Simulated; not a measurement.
# Si2LuPt2, PBE with spin-orbit coupling: a self-consistent calculation at fixed positions

Program: an electronic-structure code (development build), plane waves with its own PAW datasets. The cell is strained, with displaced atoms. It was generated, and needn't be a real material.

## Input

Lengths are in Å, energies in eV and positions fractional. Keys for the starting density, mixing and convergence are left out.

```yaml
crystal:
  lattice:
    - [0.139208, 4.053432, -0.166471]
    - [3.920024, 0.139208, -0.076701]
    - [2.12269, 2.298325, -5.174448]
  atoms:
    - { symbol: Si, position: [0.394892, 0.361571, 0.26365] }
    - { symbol: Si, position: [0.627669, 0.60499, 0.749451] }
    - { symbol: Lu, position: [0.953754, 0.000415, 0.001093] }
    - { symbol: Pt, position: [0.703348, 0.213465, 0.541135] }
    - { symbol: Pt, position: [0.260792, 0.73632, 0.5241] }
kpoints:
  mp_grid: { grid: [5, 5, 4], shift: [0.0, 0.0, 0.5] }
magnetization:
  noncollinear: true
  spin_orbit: true
scf:
  occupations: { method: fermi_dirac }
hamiltonian:
  pseudopotentials: { kind: paw_fr }
  xc: pbe
basis:
  ecutwfc: 420
```

## Result

- Free energy: -41139.6710 eV per cell, -8227.9342 eV per atom (its zero depends on the PAW datasets)
- Energy extrapolated to zero smearing: -41139.6310 eV per cell
- Valence electrons: 69
- k-points at the start of the run: 50
- Spin: spinor wavefunctions, with every site's spin moment under 0.01 μB

Electrons near each atom are the smooth valence density's integral over a sphere (radii in Å: Si 1.40, Lu 1.40, Pt 1.40). The spheres may overlap, only waves up to 11 Å⁻¹ are summed, and the values aren't ionic charges.

| Atom | Electrons |
|---|---|
| Si 1 | 3.98 |
| Si 2 | 4.50 |
| Lu 3 | 22.91 |
| Pt 4 | 17.58 |
| Pt 5 | 17.56 |

Long-wave Fourier components of the smooth valence density, as its integral over the cell times exp(-iG·r), in electrons:

| h k l | d, Å | Re | Im |
|---|---|---|---|
| 0 0 1 | 5.038 | -7.88 | 5.93 |
| 1 0 1 | 3.853 | 19.6 | 5.46 |
| 0 1 1 | 3.688 | 16.3 | -0.32 |
| 1 0 0 | 3.649 | 11.1 | 5.15 |
| 0 1 0 | 3.605 | 18.3 | -0.04 |
| 1 1 1 | 2.909 | -2.46 | 3.30 |
| 1 -1 0 | 2.719 | -2.67 | 5.24 |
| 1 0 2 | 2.688 | 15.3 | 4.65 |
| 1 1 2 | 2.614 | 33.3 | 1.71 |
| 0 1 2 | 2.592 | 15.9 | -0.05 |
| 0 0 2 | 2.519 | 30.4 | -7.25 |
| 0 1 -1 | 2.507 | 13.9 | -0.64 |
| 1 0 -1 | 2.487 | 19.1 | 5.69 |
| 1 1 0 | 2.434 | 30.3 | 8.65 |

This state isn't known to be the ground state.
